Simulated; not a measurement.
# La2PdO4, LDA: a self-consistent calculation at fixed positions

Program: an electronic-structure code (development build), plane waves with its own PAW datasets. The cell matches entry 1000483 of the Crystallography Open Database, at 1.044 times its volume per atom.

## Input

Lengths are in Å, energies in eV and positions fractional. Keys for the starting density, mixing and convergence are left out.

```yaml
crystal:
  lattice:
    - [0.0, 4.114167, 0.0]
    - [4.114167, 0.0, 0.0]
    - [2.057084, 2.057084, -6.40207]
  atoms:
    - { symbol: La, position: [0.351, 0.351, 0.298] }
    - { symbol: La, position: [0.649, 0.649, 0.702] }
    - { symbol: Pd, position: [0.0, 0.0, 0.0] }
    - { symbol: O, position: [0.5, 0.0, 0.0] }
    - { symbol: O, position: [0.0, 0.5, 0.0] }
    - { symbol: O, position: [0.75, 0.25, 0.5] }
    - { symbol: O, position: [0.25, 0.75, 0.5] }
kpoints:
  mp_grid: { grid: [5, 5, 3], shift: [0.5, 0.5, 0.5] }
magnetization:
  spin_polarized: false
scf:
  occupations: { method: fermi_dirac }
  lower_state_search: "off"
hamiltonian:
  pseudopotentials: { kind: paw }
  xc: lda
basis:
  ecutwfc: 420
```

## Result

- Free energy: -21226.0410 eV per cell, -3032.2916 eV per atom (its zero depends on the PAW datasets)
- Energy extrapolated to zero smearing: -21226.0004 eV per cell
- Valence electrons: 64
- k-points at the start of the run: 24
- Spin: not polarised

Electrons near each atom are the smooth valence density's integral over a sphere (radii in Å: La 1.40, Pd 1.40, O 0.95). The spheres may overlap, only waves up to 11 Å⁻¹ are summed, and the values aren't ionic charges.

| Atom | Electrons |
|---|---|
| La 1 | 8.22 |
| La 2 | 8.22 |
| Pd 3 | 17.45 |
| O 4 | 5.59 |
| O 5 | 5.59 |
| O 6 | 5.64 |
| O 7 | 5.64 |

Long-wave Fourier components of the smooth valence density, as its integral over the cell times exp(-iG·r), in electrons:

| h k l | d, Å | Re | Im |
|---|---|---|---|
| 0 0 1 | 6.402 | 10.9 | 0.00 |
| 0 1 1 | 3.917 | 6.72 | 0.00 |
| 1 0 1 | 3.917 | 6.72 | 0.00 |
| 0 1 0 | 3.917 | 6.72 | 0.00 |
| 1 0 0 | 3.917 | 6.72 | 0.00 |
| 0 0 2 | 3.201 | 23.4 | 0.00 |
| 0 1 2 | 2.962 | 18.9 | 0.00 |
| 0 1 -1 | 2.962 | 18.9 | 0.00 |
| 1 0 2 | 2.962 | 18.9 | 0.00 |
| 1 0 -1 | 2.962 | 18.9 | 0.00 |
| 1 -1 0 | 2.909 | 1.30 | 0.00 |
| 1 1 1 | 2.909 | 1.30 | 0.00 |
| 1 -1 1 | 2.648 | 8.67 | 0.00 |
| 1 1 0 | 2.648 | 8.67 | 0.00 |

This state isn't known to be the ground state.
